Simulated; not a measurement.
# Cl8Eu4, RPBE: a self-consistent calculation at fixed positions

Program: an electronic-structure code (development build), plane waves with its own PAW datasets. The cell is a known structure type with other elements put in, at an estimated volume. It was generated, and needn't be a real material.

## Input

Lengths are in Å, energies in eV and positions fractional. Keys for the starting density, mixing and convergence are left out.

```yaml
crystal:
  lattice:
    - [7.64835, 0.0, 0.0]
    - [0.0, 7.73964, 0.0]
    - [-3.714439, 0.0, 6.801466]
  atoms:
    - { symbol: Cl, position: [0.453, 0.402, 0.256] }
    - { symbol: Cl, position: [0.547, 0.902, 0.244] }
    - { symbol: Cl, position: [0.547, 0.598, 0.744] }
    - { symbol: Cl, position: [0.453, 0.098, 0.756] }
    - { symbol: Eu, position: [0.238, 0.1286, 0.9848] }
    - { symbol: Eu, position: [0.762, 0.6286, 0.5152] }
    - { symbol: Eu, position: [0.762, 0.8714, 0.0152] }
    - { symbol: Eu, position: [0.238, 0.3714, 0.4848] }
    - { symbol: Cl, position: [0.994, 0.165, 0.172] }
    - { symbol: Cl, position: [0.006, 0.665, 0.328] }
    - { symbol: Cl, position: [0.006, 0.835, 0.828] }
    - { symbol: Cl, position: [0.994, 0.335, 0.672] }
kpoints:
  mp_grid: { grid: [3, 3, 3], shift: [0.0, 0.5, 0.5] }
magnetization:
  spin_polarized: false
scf:
  occupations: { method: fermi_dirac }
  lower_state_search: "off"
hamiltonian:
  pseudopotentials: { kind: paw }
  xc: rpbe
basis:
  ecutwfc: 420
```

## Result

- Free energy: -43774.7640 eV per cell, -3647.8970 eV per atom (its zero depends on the PAW datasets)
- Energy extrapolated to zero smearing: -43773.0414 eV per cell
- Valence electrons: 124
- k-points at the start of the run: 10
- Spin: not polarised

Electrons near each atom are the smooth valence density's integral over a sphere (radii in Å: Cl 1.28, Eu 1.40). The spheres may overlap, only waves up to 11 Å⁻¹ are summed, and the values aren't ionic charges.

| Atom | Electrons |
|---|---|
| Cl 1 | 6.26 |
| Cl 2 | 6.26 |
| Cl 3 | 6.26 |
| Cl 4 | 6.26 |
| Eu 5 | 14.80 |
| Eu 6 | 14.80 |
| Eu 7 | 14.80 |
| Eu 8 | 14.80 |
| Cl 9 | 6.29 |
| Cl 10 | 6.29 |
| Cl 11 | 6.29 |
| Cl 12 | 6.29 |

Long-wave Fourier components of the smooth valence density, as its integral over the cell times exp(-iG·r), in electrons:

| h k l | d, Å | Re | Im |
|---|---|---|---|
| 1 0 0 | 6.713 | 5.41 | 0.00 |
| 0 1 1 | 5.109 | 42.9 | 0.00 |
| 0 1 -1 | 5.109 | 42.9 | 0.00 |
| 1 1 0 | 5.071 | -41.5 | 0.00 |
| 1 -1 0 | 5.071 | 41.5 | 0.00 |
| 1 1 -1 | 5.031 | -1.75 | 0.00 |
| 1 -1 -1 | 5.031 | -1.75 | 0.00 |
| 1 0 -2 | 3.873 | 1.20 | 0.00 |
| 0 2 0 | 3.870 | -4.92 | 0.00 |
| 1 1 1 | 3.503 | 13.2 | 0.00 |
| 1 -1 1 | 3.503 | 13.2 | 0.00 |
| 1 1 -2 | 3.463 | -15.8 | 0.00 |
| 1 -1 -2 | 3.463 | 15.8 | 0.00 |
| 2 1 -1 | 3.428 | -18.2 | 0.00 |

This state isn't known to be the ground state.
